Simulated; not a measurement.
# KGe3, r2SCAN: a self-consistent calculation at fixed positions

Program: an electronic-structure code (development build), plane waves with its own PAW datasets. The system is an isolated atom, molecule or cluster in a periodic box.

## Input

Lengths are in Å, energies in eV and positions fractional. Keys for the starting density, mixing and convergence are left out.

```yaml
crystal:
  lattice:
    - [14.418534, 0.0, 0.0]
    - [0.0, 13.430347, 0.0]
    - [0.0, 0.0, 11.071348]
  atoms:
    - { symbol: K, position: [0.476663924, 0.476124278, 0.437151894] }
    - { symbol: Ge, position: [0.556294526, 0.660479948, 0.588137597] }
    - { symbol: Ge, position: [0.316250745, 0.339520052, 0.547305276] }
    - { symbol: Ge, position: [0.683749255, 0.390808483, 0.411862403] }
kpoints:
  mp_grid: { grid: [1, 1, 1], shift: [0.0, 0.0, 0.0] }
magnetization:
  spin_polarized: true
scf:
  occupations: { method: fermi_dirac }
hamiltonian:
  pseudopotentials: { kind: paw }
  xc: r2scan
basis:
  ecutwfc: 500
```

## Result

- Free energy: -14441.7254 eV per cell, -3610.4313 eV per atom (its zero depends on the PAW datasets)
- Energy extrapolated to zero smearing: -14441.6023 eV per cell
- Valence electrons: 51
- k-points at the start of the run: 1
- Spin: collinear
- Total spin moment of the cell: about 2.3 μB

Electrons near each atom are the smooth valence density's integral over a sphere (radii in Å: K 1.40, Ge 1.40). The spheres may overlap, only waves up to 11 Å⁻¹ are summed, and the values aren't ionic charges. The spin moments are the program's own, from other spheres that don't overlap.

| Atom | Electrons | Spin moment, μB |
|---|---|---|
| K 1 | 7.85 | 0.04 |
| Ge 2 | 12.40 | 1.16 |
| Ge 3 | 12.43 | -1.18 |
| Ge 4 | 12.40 | 1.16 |

Long-wave Fourier components of the smooth valence density, as its integral over the cell times exp(-iG·r), in electrons:

| h k l | d, Å | Re | Im |
|---|---|---|---|
| 1 0 0 | 14.418 | -32.4 | 3.57 |
| 0 1 0 | 13.430 | -33.6 | -9.99 |
| 0 0 1 | 11.071 | -43.7 | 0.89 |
| 1 1 0 | 9.828 | 15.0 | -5.71 |
| 1 -1 0 | 9.828 | 28.6 | -2.90 |
| 1 0 1 | 8.781 | 34.8 | -3.85 |
| 1 0 -1 | 8.781 | 20.6 | 0.77 |
| 0 1 1 | 8.543 | 21.4 | 12.0 |
| 0 1 -1 | 8.543 | 36.2 | 6.88 |
| 1 1 1 | 7.350 | -10.8 | -6.18 |
| 1 1 -1 | 7.350 | -13.3 | 12.9 |
| 1 -1 1 | 7.350 | -36.6 | 10.2 |
| 1 -1 -1 | 7.350 | -14.0 | -5.91 |
| 2 0 0 | 7.209 | -0.21 | -6.24 |

This state isn't known to be the ground state.
